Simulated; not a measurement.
# Hf2Au, a composed functional: a self-consistent calculation at fixed positions

Program: an electronic-structure code (development build), plane waves with its own PAW datasets. The cell matches entry 1510176 of the Crystallography Open Database, at 1.044 times its volume per atom.

## Input

Lengths are in Å, energies in eV and positions fractional. Keys for the starting density, mixing and convergence are left out.

```yaml
crystal:
  lattice:
    - [0.0, 3.278037, 0.0]
    - [3.278037, 0.0, 0.0]
    - [1.639019, 1.639019, -5.88751]
  atoms:
    - { symbol: Hf, position: [0.34, 0.34, 0.32] }
    - { symbol: Hf, position: [0.66, 0.66, 0.68] }
    - { symbol: Au, position: [0.0, 0.0, 0.0] }
kpoints:
  mp_grid: { grid: [4, 4, 2], shift: [0, 0, 0] }
magnetization:
  spin_polarized: false
scf:
  occupations: { method: fermi_dirac }
hamiltonian:
  pseudopotentials: { kind: paw }
  xc:
    exchange: pbe
    correlation: pbe
    exx: { coeff: 0.274, omega: 0.198 }
basis:
  ecutwfc: 420
```

## Result

The hybrid ran on the mesh above. Its free energy and density were then corrected to a 6×6×3 mesh, by adding the change that a PBE run showed between the two meshes.

- Free energy: -44597.1798 eV per cell, -14865.7266 eV per atom (its zero depends on the PAW datasets)
- Valence electrons: 71
- k-points at the start of the run: 14
- Spin: not polarised

Electrons near each atom are the smooth valence density's integral over a sphere (radii in Å: Hf 1.40, Au 1.40). The spheres may overlap, only waves up to 11 Å⁻¹ are summed, and the values aren't ionic charges.

| Atom | Electrons |
|---|---|
| Hf 1 | 23.84 |
| Hf 2 | 23.84 |
| Au 3 | 18.00 |

Long-wave Fourier components of the smooth valence density, as its integral over the cell times exp(-iG·r), in electrons:

| h k l | d, Å | Re | Im |
|---|---|---|---|
| 0 0 1 | 5.888 | -3.06 | 0.00 |
| 0 1 0 | 3.158 | -6.86 | 0.00 |
| 0 1 1 | 3.158 | -6.86 | 0.00 |
| 1 0 0 | 3.158 | -6.86 | 0.00 |
| 1 0 1 | 3.158 | -6.86 | 0.00 |
| 0 0 2 | 2.944 | -10.1 | 0.00 |
| 0 1 2 | 2.516 | 39.8 | 0.00 |
| 0 1 -1 | 2.516 | 39.8 | 0.00 |
| 1 0 2 | 2.516 | 39.8 | 0.00 |
| 1 0 -1 | 2.516 | 39.8 | 0.00 |
| 1 1 1 | 2.318 | 37.0 | 0.00 |
| 1 -1 0 | 2.318 | 37.0 | 0.00 |
| 1 1 0 | 2.157 | -3.23 | 0.00 |
| 1 -1 1 | 2.157 | -3.22 | 0.00 |

This state isn't known to be the ground state.
